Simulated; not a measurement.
# Ca4H4Br4, r2SCAN: a self-consistent calculation at fixed positions

Program: an electronic-structure code (development build), plane waves with its own PAW datasets. The cell is a slab in vacuum. It was generated, and needn't be a real material.

## Input

Lengths are in Å, energies in eV and positions fractional. Keys for the starting density, mixing and convergence are left out.

```yaml
crystal:
  lattice:
    - [3.816191, 0.0, 0.0]
    - [-0.057278, -3.814157, 0.0]
    - [0.0, 0.0, 31.36908172]
  atoms:
    - { symbol: Ca, position: [0.482805, 0.983993, 0.30604454] }
    - { symbol: Ca, position: [0.551073, 0.996757, 0.5525504] }
    - { symbol: Ca, position: [0.988763, 0.459719, 0.4843828] }
    - { symbol: Ca, position: [0.983218, 0.492388, 0.72903255] }
    - { symbol: H, position: [0.001966, 0.013186, 0.27348076] }
    - { symbol: H, position: [0.998506, 0.002645, 0.51957939] }
    - { symbol: H, position: [0.511088, 0.499396, 0.27096745] }
    - { symbol: H, position: [0.479875, 0.48073, 0.52100939] }
    - { symbol: Br, position: [0.503706, 0.01961, 0.43411026] }
    - { symbol: Br, position: [0.491445, 0.970762, 0.68696111] }
    - { symbol: Br, position: [0.974759, 0.506627, 0.35407027] }
    - { symbol: Br, position: [0.952512, 0.509218, 0.60729453] }
kpoints:
  mp_grid: { grid: [5, 5, 1], shift: [0.0, 0.0, 0.0] }
magnetization:
  spin_polarized: false
scf:
  occupations: { method: fermi_dirac }
  lower_state_search: "off"
hamiltonian:
  pseudopotentials: { kind: paw }
  xc: r2scan
efield:
  axis: 3
  dipole_correction: true
basis:
  ecutwfc: 500
```

## Result

- Free energy: -18534.0483 eV per cell, -1544.5040 eV per atom (its zero depends on the PAW datasets)
- Energy extrapolated to zero smearing: -18533.9865 eV per cell
- Valence electrons: 72
- k-points at the start of the run: 13
- Spin: not polarised

Electrons near each atom are the smooth valence density's integral over a sphere (radii in Å: Ca 1.40, H 0.66, Br 1.40). The spheres may overlap, only waves up to 11 Å⁻¹ are summed, and the values aren't ionic charges.

| Atom | Electrons |
|---|---|
| Ca 1 | 8.42 |
| Ca 2 | 8.50 |
| Ca 3 | 8.46 |
| Ca 4 | 8.31 |
| H 5 | 0.59 |
| H 6 | 0.73 |
| H 7 | 0.58 |
| H 8 | 0.72 |
| Br 9 | 6.09 |
| Br 10 | 6.14 |
| Br 11 | 6.14 |
| Br 12 | 6.13 |

Long-wave Fourier components of the smooth valence density, as the integral over the cell of the density times exp(-iG·r), in electrons:

| h k l | d, Å | Re | Im |
|---|---|---|---|
| 0 0 1 | 31.369 | -44.9 | 3.42 |
| 0 0 2 | 15.684 | 0.01 | -0.11 |
| 0 0 3 | 10.456 | 9.42 | -1.52 |
| 0 0 4 | 7.842 | 11.1 | -4.96 |
| 0 0 5 | 6.274 | -18.8 | 9.19 |
| 0 0 6 | 5.228 | 2.28 | -1.58 |
| 0 0 7 | 4.481 | 11.4 | -8.87 |
| 0 0 8 | 3.921 | -6.15 | 8.32 |
| 1 0 0 | 3.816 | 0.12 | 4.26 |
| 0 1 0 | 3.814 | 0.09 | -0.73 |
| 1 0 1 | 3.788 | -1.40 | 3.30 |
| 1 0 -1 | 3.788 | 2.43 | -10.4 |
| 0 1 1 | 3.786 | -1.09 | -5.58 |
| 0 1 -1 | 3.786 | -0.60 | 8.32 |

This state isn't known to be the ground state.
